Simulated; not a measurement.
# EuCl2, r2SCAN +U with spin-orbit coupling: a self-consistent calculation at fixed positions

Program: an electronic-structure code (development build), plane waves with its own PAW datasets. The cell is a known structure type with other elements put in, at an estimated volume, with no exact symmetry. It was generated, and needn't be a real material.

## Input

Lengths are in Å, energies in eV and positions fractional. Keys for the starting density, mixing and convergence are left out.

```yaml
crystal:
  lattice:
    - [0.0, 3.411969, 3.411969]
    - [3.411969, 0.0, 3.411969]
    - [3.411969, 3.411969, 0.0]
  atoms:
    - { symbol: Eu, position: [0.964625888, 0.021808987, 0.007593615] }
    - { symbol: Cl, position: [0.243134358, 0.255036412, 0.248163494] }
    - { symbol: Cl, position: [0.767832323, 0.739570066, 0.753726119] }
kpoints:
  mp_grid: { grid: [5, 5, 5], shift: [0.0, 0.0, 0.0] }
magnetization:
  noncollinear: true
  spin_orbit: true
scf:
  occupations: { method: fermi_dirac }
hamiltonian:
  pseudopotentials: { kind: paw_fr }
  xc: r2scan
  hubbard:
    projectors: all-electron-ortho-atomic
    sites: [{ species: Eu, l: f, u_eff: 4.78 }]
basis:
  ecutwfc: 500
```

## Result

- Free energy: -10927.6170 eV per cell, -3642.5390 eV per atom (its zero depends on the PAW datasets)
- Energy extrapolated to zero smearing: -10927.5420 eV per cell
- Valence electrons: 31
- k-points at the start of the run: 63
- Spin: spinor wavefunctions, with every site's spin moment under 0.01 μB

Electrons near each atom are the smooth valence density's integral over a sphere (radii in Å: Eu 1.40, Cl 1.28). The spheres may overlap, only waves up to 11 Å⁻¹ are summed, and the values aren't ionic charges.

| Atom | Electrons |
|---|---|
| Eu 1 | 14.75 |
| Cl 2 | 6.30 |
| Cl 3 | 6.30 |

Eigenvalues of the Hubbard occupation matrices (spin and orbital together):

- Eu 1 4f: 0.00 0.00 0.00 0.00 0.01 0.01 0.44 0.44 1.00 1.00 1.00 1.00 1.00 1.00

Long-wave Fourier components of the smooth valence density, as its integral over the cell times exp(-iG·r), in electrons:

| h k l | d, Å | Re | Im |
|---|---|---|---|
| 0 0 1 | 3.940 | 12.0 | -0.56 |
| 0 1 0 | 3.940 | 11.3 | -1.62 |
| 1 0 0 | 3.940 | 12.3 | 2.58 |
| 1 1 1 | 3.940 | 11.4 | 0.46 |
| 0 1 1 | 3.412 | 2.25 | -2.10 |
| 1 0 1 | 3.412 | 2.31 | 2.23 |
| 1 1 0 | 3.412 | 2.39 | 1.08 |
| 0 1 -1 | 2.413 | 12.6 | -0.59 |
| 1 0 -1 | 2.413 | 12.4 | 1.96 |
| 1 1 2 | 2.413 | 12.6 | -0.22 |
| 1 2 1 | 2.413 | 12.6 | -0.81 |
| 1 -1 0 | 2.413 | 12.1 | 2.52 |
| 2 1 1 | 2.413 | 12.3 | 1.74 |
| 0 1 2 | 2.058 | 6.20 | -1.46 |

A later search on this cell and these settings reached a lower state, so the state above isn't the ground state.
